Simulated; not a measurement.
# I4Tl2Ag2, PBE: a self-consistent calculation at fixed positions

Program: an electronic-structure code (development build), plane waves with its own PAW datasets. The cell matches entry 1509391 of the Crystallography Open Database, at 1.040 times its volume per atom.

## Input

Lengths are in Å, energies in eV and positions fractional. Keys for the starting density, mixing and convergence are left out.

```yaml
crystal:
  lattice:
    - [-4.225327, 4.225327, 3.880816]
    - [4.225327, -4.225327, 3.880816]
    - [4.225327, 4.225327, -3.880816]
  atoms:
    - { symbol: I, position: [0.682, 0.182, 0.864] }
    - { symbol: I, position: [0.182, 0.318, 0.5] }
    - { symbol: I, position: [0.318, 0.818, 0.136] }
    - { symbol: I, position: [0.818, 0.682, 0.5] }
    - { symbol: Tl, position: [0.25, 0.25, 0.0] }
    - { symbol: Tl, position: [0.75, 0.75, 0.0] }
    - { symbol: Ag, position: [0.25, 0.75, 0.5] }
    - { symbol: Ag, position: [0.75, 0.25, 0.5] }
kpoints:
  mp_grid: { grid: [3, 3, 3], shift: [0.5, 0.5, 0.5] }
magnetization:
  spin_polarized: false
scf:
  occupations: { method: fermi_dirac }
  lower_state_search: "off"
hamiltonian:
  pseudopotentials: { kind: paw }
  xc: pbe
basis:
  ecutwfc: 420
```

## Result

- Free energy: -68124.5835 eV per cell, -8515.5729 eV per atom (its zero depends on the PAW datasets)
- Energy extrapolated to zero smearing: -68124.5834 eV per cell
- Valence electrons: 132
- k-points at the start of the run: 6
- Spin: not polarised

Electrons near each atom are the smooth valence density's integral over a sphere (radii in Å: I 1.40, Tl 1.40, Ag 1.40). The spheres may overlap, only waves up to 11 Å⁻¹ are summed, and the values aren't ionic charges.

| Atom | Electrons |
|---|---|
| I 1 | 15.07 |
| I 2 | 15.07 |
| I 3 | 15.07 |
| I 4 | 15.07 |
| Tl 5 | 11.11 |
| Tl 6 | 11.11 |
| Ag 7 | 17.92 |
| Ag 8 | 17.92 |

Long-wave Fourier components of the smooth valence density, as its integral over the cell times exp(-iG·r), in electrons:

| h k l | d, Å | Re | Im |
|---|---|---|---|
| 0 0 1 | 5.976 | -22.5 | 0.00 |
| 1 -1 0 | 5.976 | -22.5 | 0.00 |
| 1 -1 1 | 4.225 | 15.1 | 0.00 |
| 1 -1 -1 | 4.225 | 15.1 | 0.00 |
| 1 1 -1 | 3.881 | 2.30 | 0.00 |
| 0 1 1 | 3.398 | 30.6 | 0.00 |
| 0 1 -2 | 3.398 | -30.6 | 0.00 |
| 1 0 1 | 3.398 | -30.6 | 0.00 |
| 1 0 -2 | 3.398 | 30.6 | 0.00 |
| 1 -2 0 | 3.398 | -30.6 | 0.00 |
| 1 -2 1 | 3.398 | 30.6 | 0.00 |
| 2 -1 0 | 3.398 | 30.6 | 0.00 |
| 2 -1 -1 | 3.398 | -30.6 | 0.00 |
| 0 2 -1 | 3.255 | 4.32 | 0.00 |

This state isn't known to be the ground state.
